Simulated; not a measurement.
# Li6Ce2Rb4, PBE: a self-consistent calculation at fixed positions

Program: an electronic-structure code (development build), plane waves with its own PAW datasets. The cell is a known structure type with other elements put in, at an estimated volume. It was generated, and needn't be a real material.

## Input

Lengths are in Å, energies in eV and positions fractional. Keys for the starting density, mixing and convergence are left out.

```yaml
crystal:
  lattice:
    - [2.47457501, 4.28608618, 7.90933133]
    - [-2.47457501, 4.28608618, 0.0]
    - [2.47457501, 4.28608618, -7.90933133]
  atoms:
    - { symbol: Li, position: [0.49015, 0.3334, 0.84315] }
    - { symbol: Li, position: [0.99015, 0.3334, 0.34315] }
    - { symbol: Li, position: [0.00985, 0.6666, 0.65685] }
    - { symbol: Li, position: [0.50985, 0.6666, 0.15685] }
    - { symbol: Li, position: [0.25, 0.0, 0.75] }
    - { symbol: Li, position: [0.75, 0.0, 0.25] }
    - { symbol: Ce, position: [0.0, 0.0, 0.0] }
    - { symbol: Ce, position: [0.5, 0.0, 0.5] }
    - { symbol: Rb, position: [0.29329, 0.3334, 0.04001] }
    - { symbol: Rb, position: [0.79329, 0.3334, 0.54001] }
    - { symbol: Rb, position: [0.20671, 0.6666, 0.45999] }
    - { symbol: Rb, position: [0.70671, 0.6666, 0.95999] }
kpoints:
  mp_grid: { grid: [3, 4, 3], shift: [0.0, 0.0, 0.0] }
magnetization:
  spin_polarized: true
scf:
  occupations: { method: fermi_dirac }
hamiltonian:
  pseudopotentials: { kind: paw }
  xc: pbe
basis:
  ecutwfc: 420
```

## Result

- Free energy: -27439.6328 eV per cell, -2286.6361 eV per atom (its zero depends on the PAW datasets)
- Energy extrapolated to zero smearing: -27439.2700 eV per cell
- Valence electrons: 78
- k-points at the start of the run: 19 (the crystal's symmetry wasn't imposed)
- Spin: collinear
- Total spin moment of the cell: about 0.0 μB

Electrons near each atom are the smooth valence density's integral over a sphere (radii in Å: Li 1.40, Ce 1.40, Rb 1.40). The spheres may overlap, only waves up to 11 Å⁻¹ are summed, and the values aren't ionic charges. The spin moments are the program's own, from other spheres that don't overlap.

| Atom | Electrons | Spin moment, μB |
|---|---|---|
| Li 1 | 2.54 | 0.00 |
| Li 2 | 2.54 | 0.00 |
| Li 3 | 2.54 | 0.00 |
| Li 4 | 2.54 | 0.00 |
| Li 5 | 2.57 | 0.00 |
| Li 6 | 2.57 | 0.00 |
| Ce 7 | 9.34 | -1.37 |
| Ce 8 | 9.34 | 1.37 |
| Rb 9 | 7.55 | -0.01 |
| Rb 10 | 7.55 | 0.01 |
| Rb 11 | 7.55 | 0.01 |
| Rb 12 | 7.55 | -0.01 |

Long-wave Fourier components of the smooth valence density, as its integral over the cell times exp(-iG·r), in electrons:

| h k l | d, Å | Re | Im |
|---|---|---|---|
| 1 0 -1 | 7.909 | 7.88 | 0.00 |
| 0 1 0 | 4.286 | 2.71 | 0.00 |
| 1 0 1 | 4.286 | 2.73 | 0.00 |
| 1 1 1 | 4.286 | 2.72 | 0.00 |
| 2 0 -2 | 3.955 | -6.69 | 0.00 |
| 1 1 -1 | 3.768 | -1.47 | 0.00 |
| 0 0 2 | 3.768 | 23.2 | 0.00 |
| 1 -1 -1 | 3.768 | 23.2 | 0.00 |
| 2 0 0 | 3.768 | -1.48 | 0.00 |
| 0 1 2 | 3.768 | -1.48 | 0.00 |
| 2 1 0 | 3.768 | 23.2 | 0.00 |
| 3 0 -1 | 2.906 | 16.0 | 0.00 |
| 1 0 -3 | 2.906 | 26.1 | 0.00 |
| 2 1 -2 | 2.906 | 16.0 | 0.00 |

This state isn't known to be the ground state. An open f shell has many self-consistent states, and a run often ends in a higher one.
